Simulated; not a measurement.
# P4Na12, LDA: a self-consistent calculation at fixed positions

Program: an electronic-structure code (development build), plane waves with its own PAW datasets. The cell is a slab in vacuum. It was generated, and needn't be a real material.

## Input

Lengths are in Å, energies in eV and positions fractional. Keys for the starting density, mixing and convergence are left out.

```yaml
crystal:
  lattice:
    - [9.851403, 0.0, 0.0]
    - [-1.168461, -4.692708, 0.0]
    - [0.0, 0.0, 21.59243831]
  atoms:
    - { symbol: P, position: [0.86969, 0.094895, 0.41998352] }
    - { symbol: P, position: [0.064202, 0.678533, 0.6041007] }
    - { symbol: P, position: [0.394655, 0.358917, 0.45345589] }
    - { symbol: P, position: [0.591094, 0.942576, 0.63147479] }
    - { symbol: Na, position: [0.925268, 0.629629, 0.48375201] }
    - { symbol: Na, position: [0.122235, 0.227553, 0.66093016] }
    - { symbol: Na, position: [0.328555, 0.85346, 0.39330959] }
    - { symbol: Na, position: [0.529593, 0.430076, 0.57067947] }
    - { symbol: Na, position: [0.605964, 0.940892, 0.48464814] }
    - { symbol: Na, position: [0.795805, 0.573424, 0.65795487] }
    - { symbol: Na, position: [0.931748, 0.640047, 0.33906984] }
    - { symbol: Na, position: [0.117532, 0.227355, 0.51116089] }
    - { symbol: Na, position: [0.129668, 0.214863, 0.37478539] }
    - { symbol: Na, position: [0.331637, 0.843541, 0.54415678] }
    - { symbol: Na, position: [0.670143, 0.514695, 0.39419294] }
    - { symbol: Na, position: [0.854669, 0.080997, 0.57483493] }
kpoints:
  mp_grid: { grid: [2, 4, 1], shift: [0.0, 0.5, 0.0] }
magnetization:
  spin_polarized: false
scf:
  occupations: { method: fermi_dirac }
hamiltonian:
  pseudopotentials: { kind: paw }
  xc: lda
basis:
  ecutwfc: 420
efield:
  axis: 3
  dipole_correction: true
```

## Result

- Free energy: -20505.0469 eV per cell, -1281.5654 eV per atom (its zero depends on the PAW datasets)
- Energy extrapolated to zero smearing: -20504.9390 eV per cell
- Valence electrons: 128
- k-points at the start of the run: 4
- Spin: not polarised

Electrons near each atom are the smooth valence density's integral over a sphere (radii in Å: P 1.39, Na 1.40). The spheres may overlap, only waves up to 11 Å⁻¹ are summed, and the values aren't ionic charges.

| Atom | Electrons |
|---|---|
| P 1 | 4.29 |
| P 2 | 4.27 |
| P 3 | 4.27 |
| P 4 | 4.15 |
| Na 5 | 8.37 |
| Na 6 | 8.28 |
| Na 7 | 8.33 |
| Na 8 | 8.38 |
| Na 9 | 8.32 |
| Na 10 | 8.26 |
| Na 11 | 8.27 |
| Na 12 | 8.33 |
| Na 13 | 8.36 |
| Na 14 | 8.31 |
| Na 15 | 8.27 |
| Na 16 | 8.35 |

Long-wave Fourier components of the smooth valence density, as its integral over the cell times exp(-iG·r), in electrons:

| h k l | d, Å | Re | Im |
|---|---|---|---|
| 0 0 1 | 21.592 | -102 | 2.20 |
| 0 0 2 | 10.796 | 44.1 | -1.30 |
| 1 0 0 | 9.559 | 13.7 | 5.09 |
| 1 0 1 | 8.741 | -10.3 | -4.35 |
| 1 0 -1 | 8.741 | -3.02 | -1.59 |
| 0 0 3 | 7.197 | 6.71 | -1.28 |
| 1 0 2 | 7.157 | -2.45 | -0.01 |
| 1 0 -2 | 7.157 | -12.0 | -2.81 |
| 1 0 3 | 5.750 | 11.6 | 3.74 |
| 1 0 -3 | 5.750 | 15.8 | 4.45 |
| 0 0 4 | 5.398 | -23.1 | 0.39 |
| 2 0 0 | 4.780 | 3.14 | -1.86 |
| 1 0 4 | 4.700 | -9.16 | -3.53 |
| 1 0 -4 | 4.700 | -2.04 | -2.93 |

This state isn't known to be the ground state.
